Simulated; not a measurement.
# Mn2Cl4, PBE +U: a self-consistent calculation at fixed positions

Program: an electronic-structure code (development build), plane waves with its own PAW datasets. The cell is a known structure type with other elements put in, at an estimated volume. It was generated, and needn't be a real material.

## Input

Lengths are in Å, energies in eV and positions fractional. Keys for the starting density, mixing and convergence are left out.

```yaml
crystal:
  lattice:
    - [5.88835997, 0.0, 0.0]
    - [0.0, 5.88835997, 0.0]
    - [0.0, 0.0, 3.8707233]
  atoms:
    - { symbol: Mn, position: [0.0, 0.0, 0.0], spin: 5.0 }
    - { symbol: Mn, position: [0.5, 0.5, 0.5], spin: 5.0 }
    - { symbol: Cl, position: [0.304, 0.304, 0.0] }
    - { symbol: Cl, position: [0.696, 0.696, 0.0] }
    - { symbol: Cl, position: [0.804, 0.196, 0.5] }
    - { symbol: Cl, position: [0.196, 0.804, 0.5] }
kpoints:
  mp_grid: { grid: [3, 3, 5], shift: [0.5, 0.5, 0.0] }
magnetization:
  spin_polarized: true
scf:
  occupations: { method: fermi_dirac }
  lower_state_search: full
hamiltonian:
  pseudopotentials: { kind: paw }
  xc: pbe
  hubbard:
    projectors: all-electron-ortho-atomic
    sites: [{ species: Mn, l: d, u_eff: 2.15 }]
basis:
  ecutwfc: 420
```

## Result

- Free energy: -12121.2825 eV per cell, -2020.2137 eV per atom (its zero depends on the PAW datasets)
- Energy extrapolated to zero smearing: -12121.2825 eV per cell
- Valence electrons: 58
- k-points at the start of the run: 23 (the crystal's symmetry wasn't imposed)
- Spin: collinear
- Total spin moment of the cell: about 0.0 μB

Electrons near each atom are the smooth valence density's integral over a sphere (radii in Å: Mn 1.40, Cl 1.28). The spheres may overlap, only waves up to 11 Å⁻¹ are summed, and the values aren't ionic charges. The spin moments are the program's own, from other spheres that don't overlap.

| Atom | Electrons | Spin moment, μB |
|---|---|---|
| Mn 1 | 13.86 | -4.41 |
| Mn 2 | 13.86 | 4.41 |
| Cl 3 | 6.28 | 0.02 |
| Cl 4 | 6.28 | 0.02 |
| Cl 5 | 6.28 | -0.02 |
| Cl 6 | 6.28 | -0.02 |

Long-wave Fourier components of the smooth valence density, as its integral over the cell times exp(-iG·r), in electrons:

| h k l | d, Å | Re | Im |
|---|---|---|---|
| 1 1 0 | 4.164 | 25.9 | 0.00 |
| 1 -1 0 | 4.164 | 25.9 | 0.00 |
| 0 1 1 | 3.235 | 16.2 | 0.00 |
| 0 1 -1 | 3.235 | 16.2 | 0.00 |
| 1 0 1 | 3.235 | 16.2 | 0.00 |
| 1 0 -1 | 3.235 | 16.2 | 0.00 |
| 0 2 0 | 2.944 | 9.78 | 0.00 |
| 2 0 0 | 2.944 | 9.78 | 0.00 |
| 1 1 1 | 2.835 | -11.5 | 0.00 |
| 1 1 -1 | 2.835 | -11.5 | 0.00 |
| 1 -1 1 | 2.835 | 11.5 | 0.00 |
| 1 -1 -1 | 2.835 | 11.5 | 0.00 |
| 1 2 0 | 2.633 | 6.76 | 0.00 |
| 1 -2 0 | 2.633 | -6.76 | 0.00 |

This state isn't known to be the ground state.
